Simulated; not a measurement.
# LuFe2N4, PBE +U: a self-consistent calculation at fixed positions

Program: an electronic-structure code (development build), plane waves with its own PAW datasets. The cell is a known structure type with other elements put in, at an estimated volume. It was generated, and needn't be a real material.

## Input

Lengths are in Å, energies in eV and positions fractional. Keys for the starting density, mixing and convergence are left out.

```yaml
crystal:
  lattice:
    - [3.533937, 0.0, 0.0]
    - [-1.766968, 3.060482, 0.0]
    - [0.0, -2.040318, 8.655269]
  atoms:
    - { symbol: Lu, position: [0.0, 0.0, 0.0] }
    - { symbol: Fe, position: [0.21518, 0.43036, 0.64554] }
    - { symbol: Fe, position: [0.78482, 0.56964, 0.35446] }
    - { symbol: "N", position: [0.1281, 0.2562, 0.3843] }
    - { symbol: "N", position: [0.8719, 0.7438, 0.6157] }
    - { symbol: "N", position: [0.2926, 0.5852, 0.8778] }
    - { symbol: "N", position: [0.7074, 0.4148, 0.1222] }
kpoints:
  mp_grid: { grid: [6, 6, 2], shift: [0.0, 0.5, 0.5] }
magnetization:
  spin_polarized: false
scf:
  occupations: { method: fermi_dirac }
  lower_state_search: "off"
hamiltonian:
  pseudopotentials: { kind: paw }
  xc: pbe
  hubbard:
    projectors: all-electron-ortho-atomic
    sites: [{ species: Fe, l: d, u_eff: 4.39 }]
basis:
  ecutwfc: 420
```

## Result

- Free energy: -25218.8422 eV per cell, -3602.6917 eV per atom (its zero depends on the PAW datasets)
- Energy extrapolated to zero smearing: -25218.7352 eV per cell
- Valence electrons: 77
- k-points at the start of the run: 21
- Spin: not polarised

Electrons near each atom are the smooth valence density's integral over a sphere (radii in Å: Lu 1.40, Fe 1.40, N 1.02). The spheres may overlap, only waves up to 11 Å⁻¹ are summed, and the values aren't ionic charges.

| Atom | Electrons |
|---|---|
| Lu 1 | 23.11 |
| Fe 2 | 15.73 |
| Fe 3 | 15.73 |
| N 4 | 4.62 |
| N 5 | 4.62 |
| N 6 | 4.74 |
| N 7 | 4.74 |

Eigenvalues of the Hubbard occupation matrices (for one spin):

- Fe 2 3d: 0.32 0.44 0.54 0.96 0.96
- Fe 3 3d: 0.32 0.44 0.54 0.96 0.96

Long-wave Fourier components of the smooth valence density, as its integral over the cell times exp(-iG·r), in electrons:

| h k l | d, Å | Re | Im |
|---|---|---|---|
| 0 0 1 | 8.655 | 4.82 | 0.00 |
| 0 0 2 | 4.328 | 14.9 | 0.00 |
| 1 0 0 | 3.039 | 25.1 | 0.00 |
| 1 -1 0 | 3.039 | 25.1 | 0.00 |
| 0 1 -1 | 3.039 | 25.1 | 0.00 |
| 0 1 0 | 2.979 | -9.48 | 0.00 |
| 1 0 -1 | 2.979 | -9.47 | 0.00 |
| 1 -1 1 | 2.979 | -9.47 | 0.00 |
| 0 0 3 | 2.885 | 36.4 | 0.00 |
| 0 1 -2 | 2.768 | 27.1 | 0.00 |
| 1 0 1 | 2.768 | 27.0 | 0.00 |
| 1 -1 -1 | 2.768 | 27.0 | 0.00 |
| 0 1 1 | 2.637 | 24.9 | 0.00 |
| 1 0 -2 | 2.637 | 24.7 | 0.00 |

This state isn't known to be the ground state.
